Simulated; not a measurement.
# TiSe2Ru2, r2SCAN: a self-consistent calculation at fixed positions

Program: an electronic-structure code (development build), plane waves with its own PAW datasets. The cell is a slab in vacuum. It was generated, and needn't be a real material.

## Input

Lengths are in Å, energies in eV and positions fractional. Keys for the starting density, mixing and convergence are left out.

```yaml
crystal:
  lattice:
    - [3.68424, 0.0, 0.0]
    - [2.260673, -6.377258, 0.0]
    - [0.0, 0.0, 13.6587]
  atoms:
    - { symbol: Ti, position: [0.944164, 0.115798, 0.177067] }
    - { symbol: Se, position: [0.385708, 0.278703, 0.01788] }
    - { symbol: Se, position: [0.581764, 0.788816, 0.091916] }
    - { symbol: Ru, position: [0.6837, 0.642061, 0.248184] }
    - { symbol: Ru, position: [0.229406, 0.547726, 0.127415] }
kpoints:
  mp_grid: { grid: [5, 3, 1], shift: [0.5, 0.5, 0.0] }
magnetization:
  spin_polarized: false
scf:
  occupations: { method: fermi_dirac, width: 0.0105 }
  lower_state_search: "off"
hamiltonian:
  pseudopotentials: { kind: paw }
  xc: r2scan
basis:
  ecutwfc: 500
```

## Result

- Free energy: -25236.9305 eV per cell, -5047.3861 eV per atom (its zero depends on the PAW datasets)
- Energy extrapolated to zero smearing: -25236.9285 eV per cell
- Valence electrons: 76
- k-points at the start of the run: 8
- Spin: not polarised

Electrons near each atom are the smooth valence density's integral over a sphere (radii in Å: Ti 1.40, Se 1.40, Ru 1.40). The spheres may overlap, only waves up to 11 Å⁻¹ are summed, and the values aren't ionic charges.

| Atom | Electrons |
|---|---|
| Ti 1 | 10.28 |
| Se 2 | 15.05 |
| Se 3 | 15.29 |
| Ru 4 | 15.03 |
| Ru 5 | 15.31 |

Long-wave Fourier components of the smooth valence density, as its integral over the cell times exp(-iG·r), in electrons:

| h k l | d, Å | Re | Im |
|---|---|---|---|
| 0 0 1 | 13.659 | 44.9 | -47.4 |
| 0 0 2 | 6.829 | -1.02 | -39.8 |
| 0 1 0 | 6.377 | -13.7 | 8.02 |
| 0 1 1 | 5.778 | 7.91 | 7.37 |
| 0 1 -1 | 5.778 | -19.3 | -12.2 |
| 0 1 2 | 4.661 | 11.2 | -9.42 |
| 0 1 -2 | 4.661 | -4.83 | -18.5 |
| 0 0 3 | 4.553 | -8.62 | -11.4 |
| 0 1 3 | 3.705 | 1.84 | -11.7 |
| 0 1 -3 | 3.705 | -2.32 | -9.72 |
| 1 1 0 | 3.596 | -10.2 | -0.25 |
| 1 1 1 | 3.477 | -16.4 | 11.1 |
| 1 1 -1 | 3.477 | -0.20 | 6.63 |
| 1 0 0 | 3.473 | -14.9 | -0.14 |

This state isn't known to be the ground state.
